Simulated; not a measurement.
# Al15As16, r2SCAN: a self-consistent calculation at fixed positions

Program: an electronic-structure code (development build), plane waves with its own PAW datasets. The cell is a crystal's, with a point defect. It was generated, and needn't be a real material.

## Input

Lengths are in Å, energies in eV and positions fractional. Keys for the starting density, mixing and convergence are left out.

```yaml
crystal:
  lattice:
    - [-5.68952399, 5.68952399, 5.68952399]
    - [5.68952399, -5.68952399, 5.68952399]
    - [5.68952399, 5.68952399, -5.68952399]
  atoms:
    - { symbol: Al, position: [0.0, 0.25, 0.75] }
    - { symbol: Al, position: [0.0, 0.5, 0.5] }
    - { symbol: Al, position: [0.0, 0.75, 0.25] }
    - { symbol: Al, position: [0.25, 0.0, 0.75] }
    - { symbol: Al, position: [0.25, 0.25, 0.5] }
    - { symbol: Al, position: [0.25, 0.5, 0.25] }
    - { symbol: Al, position: [0.25, 0.75, 0.0] }
    - { symbol: Al, position: [0.5, 0.0, 0.5] }
    - { symbol: Al, position: [0.5, 0.25, 0.25] }
    - { symbol: Al, position: [0.5, 0.5, 0.0] }
    - { symbol: Al, position: [0.5, 0.75, 0.75] }
    - { symbol: Al, position: [0.75, 0.0, 0.25] }
    - { symbol: Al, position: [0.75, 0.25, 0.0] }
    - { symbol: Al, position: [0.75, 0.5, 0.75] }
    - { symbol: Al, position: [0.75, 0.75, 0.5] }
    - { symbol: As, position: [0.25, 0.25, 0.25], spin: 0.5 }
    - { symbol: As, position: [0.25, 0.5, 0.0] }
    - { symbol: As, position: [0.25, 0.75, 0.75] }
    - { symbol: As, position: [0.25, 0.0, 0.5] }
    - { symbol: As, position: [0.5, 0.25, 0.0] }
    - { symbol: As, position: [0.5, 0.5, 0.75] }
    - { symbol: As, position: [0.5, 0.75, 0.5] }
    - { symbol: As, position: [0.5, 0.0, 0.25] }
    - { symbol: As, position: [0.75, 0.25, 0.75] }
    - { symbol: As, position: [0.75, 0.5, 0.5] }
    - { symbol: As, position: [0.75, 0.75, 0.25] }
    - { symbol: As, position: [0.75, 0.0, 0.0], spin: 0.5 }
    - { symbol: As, position: [0.0, 0.25, 0.5] }
    - { symbol: As, position: [0.0, 0.5, 0.25] }
    - { symbol: As, position: [0.0, 0.75, 0.0], spin: 0.5 }
    - { symbol: As, position: [0.0, 0.0, 0.75], spin: 0.5 }
kpoints:
  mp_grid: { grid: [3, 3, 3], shift: [0.5, 0.5, 0.5] }
magnetization:
  spin_polarized: true
scf:
  occupations: { method: gaussian, width: 0.036 }
hamiltonian:
  pseudopotentials: { kind: paw }
  xc: r2scan
basis:
  ecutwfc: 500
total_charge: -1
```

## Result

- Free energy: -85948.8072 eV per cell, -2772.5422 eV per atom (its zero depends on the PAW datasets)
- Energy extrapolated to zero smearing: -85948.8058 eV per cell
- Valence electrons: 286
- k-points at the start of the run: 4
- Spin: collinear

Electrons near each atom are the smooth valence density's integral over a sphere (radii in Å: Al 1.40, As 1.40). The spheres may overlap, only waves up to 11 Å⁻¹ are summed, and the values aren't ionic charges. The spin moments are the program's own, from other spheres that don't overlap.

| Atom | Electrons | Spin moment, μB |
|---|---|---|
| Al 1 | 2.18 | 0.00 |
| Al 2 | 2.18 | 0.01 |
| Al 3 | 2.18 | 0.00 |
| Al 4 | 2.18 | 0.00 |
| Al 5 | 2.18 | 0.00 |
| Al 6 | 2.18 | 0.00 |
| Al 7 | 2.18 | 0.00 |
| Al 8 | 2.18 | 0.01 |
| Al 9 | 2.18 | 0.00 |
| Al 10 | 2.18 | 0.01 |
| Al 11 | 2.18 | 0.00 |
| Al 12 | 2.18 | 0.00 |
| Al 13 | 2.18 | 0.00 |
| Al 14 | 2.18 | 0.00 |
| Al 15 | 2.18 | 0.00 |
| As 16 | 14.16 | 0.18 |
| As 17 | 14.36 | 0.02 |
| As 18 | 14.36 | 0.02 |
| As 19 | 14.36 | 0.02 |
| As 20 | 14.36 | 0.02 |
| As 21 | 14.36 | 0.02 |
| As 22 | 14.36 | 0.02 |
| As 23 | 14.36 | 0.02 |
| As 24 | 14.36 | 0.02 |
| As 25 | 14.36 | 0.02 |
| As 26 | 14.36 | 0.02 |
| As 27 | 14.16 | 0.18 |
| As 28 | 14.36 | 0.02 |
| As 29 | 14.36 | 0.02 |
| As 30 | 14.16 | 0.18 |
| As 31 | 14.16 | 0.18 |

Long-wave Fourier components of the smooth valence density, as its integral over the cell times exp(-iG·r), in electrons:

| h k l | d, Å | Re | Im |
|---|---|---|---|
| 1 0 -1 | 8.046 | -2.24 | 0.00 |
| 1 -1 0 | 8.046 | -2.24 | 0.00 |
| 0 0 1 | 8.046 | -2.24 | 0.00 |
| 0 1 0 | 8.046 | -2.24 | 0.00 |
| 0 1 -1 | 8.046 | -2.24 | 0.00 |
| 1 0 0 | 8.046 | -2.24 | 0.00 |
| 1 -1 -1 | 5.689 | -1.82 | 0.00 |
| 1 1 -1 | 5.689 | -1.82 | 0.00 |
| 1 -1 1 | 5.689 | -1.82 | 0.00 |
| 0 1 1 | 4.646 | -1.38 | 0.05 |
| 0 1 -2 | 4.646 | -1.38 | 0.05 |
| 1 0 -2 | 4.646 | -1.38 | 0.05 |
| 1 1 -2 | 4.646 | -1.38 | 0.05 |
| 1 -2 0 | 4.646 | -1.38 | 0.05 |

This state isn't known to be the ground state.
